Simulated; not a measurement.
# Se8Hg2Ge2Au4, a composed functional: a self-consistent calculation at fixed positions

Program: an electronic-structure code (development build), plane waves with its own PAW datasets. The cell is a known structure type with other elements put in, at an estimated volume. It was generated, and needn't be a real material.

## Input

Lengths are in Å, energies in eV and positions fractional. Keys for the starting density, mixing and convergence are left out.

```yaml
crystal:
  lattice:
    - [8.219507, 0.0, 0.0]
    - [0.0, 7.130502, 0.0]
    - [0.0, 0.0, 6.790589]
  atoms:
    - { symbol: Se, position: [0.0, 0.637, 0.148] }
    - { symbol: Se, position: [0.5, 0.363, 0.648] }
    - { symbol: Hg, position: [0.0, 0.6398, 0.53] }
    - { symbol: Hg, position: [0.5, 0.3602, 0.03] }
    - { symbol: Se, position: [0.256, 0.178, 0.13] }
    - { symbol: Se, position: [0.244, 0.822, 0.63] }
    - { symbol: Se, position: [0.744, 0.178, 0.13] }
    - { symbol: Se, position: [0.756, 0.822, 0.63] }
    - { symbol: Ge, position: [0.0, 0.339, 0.03] }
    - { symbol: Ge, position: [0.5, 0.661, 0.53] }
    - { symbol: Au, position: [0.2505, 0.1579, 0.502] }
    - { symbol: Au, position: [0.2495, 0.8421, 0.002] }
    - { symbol: Au, position: [0.7495, 0.1579, 0.502] }
    - { symbol: Au, position: [0.7505, 0.8421, 0.002] }
    - { symbol: Se, position: [0.0, 0.32, 0.663] }
    - { symbol: Se, position: [0.5, 0.68, 0.163] }
kpoints:
  mp_grid: { grid: [3, 3, 3], shift: [0.5, 0.5, 0.5] }
magnetization:
  spin_polarized: false
scf:
  occupations: { method: fermi_dirac }
  lower_state_search: "off"
hamiltonian:
  pseudopotentials: { kind: paw }
  xc: { exchange: { b88: 0.61, pbe: 0.39 }, correlation: pbesol }
basis:
  ecutwfc: 420
```

## Result

- Free energy: -132943.7141 eV per cell, -8308.9821 eV per atom (its zero depends on the PAW datasets)
- Energy extrapolated to zero smearing: -132943.6943 eV per cell
- Valence electrons: 272
- k-points at the start of the run: 8
- Spin: not polarised

Electrons near each atom are the smooth valence density's integral over a sphere (radii in Å: Se 1.40, Hg 1.40, Ge 1.40, Au 1.40). The spheres may overlap, only waves up to 11 Å⁻¹ are summed, and the values aren't ionic charges.

| Atom | Electrons |
|---|---|
| Se 1 | 15.14 |
| Se 2 | 15.14 |
| Hg 3 | 18.82 |
| Hg 4 | 18.82 |
| Se 5 | 15.17 |
| Se 6 | 15.17 |
| Se 7 | 15.17 |
| Se 8 | 15.17 |
| Ge 9 | 13.00 |
| Ge 10 | 13.00 |
| Au 11 | 17.89 |
| Au 12 | 17.89 |
| Au 13 | 17.89 |
| Au 14 | 17.89 |
| Se 15 | 15.16 |
| Se 16 | 15.16 |

Long-wave Fourier components of the smooth valence density, as its integral over the cell times exp(-iG·r), in electrons:

| h k l | d, Å | Re | Im |
|---|---|---|---|
| 0 1 0 | 7.130 | -4.94 | 0.00 |
| 1 1 0 | 5.386 | 0.00 | 3.62 |
| 1 -1 0 | 5.386 | 0.00 | -3.62 |
| 1 0 1 | 5.235 | -8.53 | 4.78 |
| 1 0 -1 | 5.235 | -8.53 | -4.78 |
| 0 1 1 | 4.917 | -5.83 | -0.25 |
| 0 1 -1 | 4.917 | 5.83 | -0.25 |
| 1 1 1 | 4.220 | 2.88 | 3.24 |
| 1 1 -1 | 4.220 | 2.88 | -3.24 |
| 1 -1 1 | 4.220 | 2.88 | 3.24 |
| 1 -1 -1 | 4.220 | 2.88 | -3.24 |
| 2 0 0 | 4.110 | -5.39 | 0.00 |
| 0 2 0 | 3.565 | -84.2 | 0.00 |
| 2 1 0 | 3.561 | -105 | 0.00 |

This state isn't known to be the ground state.
